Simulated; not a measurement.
# Ca6I3P3, r2SCAN: a self-consistent calculation at fixed positions

Program: an electronic-structure code (development build), plane waves with its own PAW datasets. The cell is a slab in vacuum. It was generated, and needn't be a real material.

## Input

Lengths are in Å, energies in eV and positions fractional. Keys for the starting density, mixing and convergence are left out.

```yaml
crystal:
  lattice:
    - [7.665076, 0.0, 0.0]
    - [1.088713, -4.022627, 0.0]
    - [0.0, 0.0, 22.723559]
  atoms:
    - { symbol: Ca, position: [0.691356, 0.736921, 0.019857] }
    - { symbol: Ca, position: [0.604746, 0.298296, 0.181578] }
    - { symbol: Ca, position: [0.516041, 0.866061, 0.350211] }
    - { symbol: Ca, position: [0.249635, 0.952776, 0.111322] }
    - { symbol: Ca, position: [0.165101, 0.547114, 0.269559] }
    - { symbol: Ca, position: [0.084372, 0.146926, 0.42732] }
    - { symbol: I, position: [0.938855, 0.595662, 0.138535] }
    - { symbol: I, position: [0.866403, 0.19764, 0.313351] }
    - { symbol: I, position: [0.747013, 0.797406, 0.466143] }
    - { symbol: P, position: [0.473096, 0.354626, 0.060914] }
    - { symbol: P, position: [0.376332, 0.885588, 0.229499] }
    - { symbol: P, position: [0.281506, 0.513003, 0.386342] }
kpoints:
  mp_grid: { grid: [3, 5, 1], shift: [0.0, 0.0, 0.0] }
magnetization:
  spin_polarized: false
scf:
  occupations: { method: methfessel_paxton, width: 0.2048 }
  lower_state_search: "off"
hamiltonian:
  pseudopotentials: { kind: paw }
  xc: r2scan
basis:
  ecutwfc: 500
```

## Result

- Free energy: -35807.2301 eV per cell, -2983.9358 eV per atom (its zero depends on the PAW datasets)
- Energy extrapolated to zero smearing: -35807.2305 eV per cell
- Valence electrons: 126
- k-points at the start of the run: 8
- Spin: not polarised

Electrons near each atom are the smooth valence density's integral over a sphere (radii in Å: Ca 1.40, I 1.40, P 1.39). The spheres may overlap, only waves up to 11 Å⁻¹ are summed, and the values aren't ionic charges.

| Atom | Electrons |
|---|---|
| Ca 1 | 8.38 |
| Ca 2 | 8.40 |
| Ca 3 | 8.42 |
| Ca 4 | 8.43 |
| Ca 5 | 8.53 |
| Ca 6 | 8.46 |
| I 7 | 15.18 |
| I 8 | 15.18 |
| I 9 | 15.13 |
| P 10 | 4.47 |
| P 11 | 4.59 |
| P 12 | 4.57 |

Long-wave Fourier components of the smooth valence density, as the integral over the cell of the density times exp(-iG·r), in electrons:

| h k l | d, Å | Re | Im |
|---|---|---|---|
| 0 0 1 | 22.724 | -5.25 | -80.5 |
| 0 0 2 | 11.362 | -1.48 | 2.47 |
| 0 0 3 | 7.574 | -3.80 | -26.8 |
| 1 0 0 | 7.399 | 8.71 | 17.9 |
| 1 0 1 | 7.035 | -3.05 | -14.8 |
| 1 0 -1 | 7.035 | -9.96 | 2.93 |
| 1 0 2 | 6.200 | -9.41 | 14.6 |
| 1 0 -2 | 6.200 | -2.04 | 12.7 |
| 0 0 4 | 5.681 | -7.84 | 0.95 |
| 1 0 3 | 5.293 | -3.77 | -5.02 |
| 1 0 -3 | 5.293 | -10.6 | 0.03 |
| 0 0 5 | 4.545 | -13.3 | -0.49 |
| 1 0 4 | 4.506 | -10.2 | 13.2 |
| 1 0 -4 | 4.506 | -5.09 | 10.8 |

This state isn't known to be the ground state.
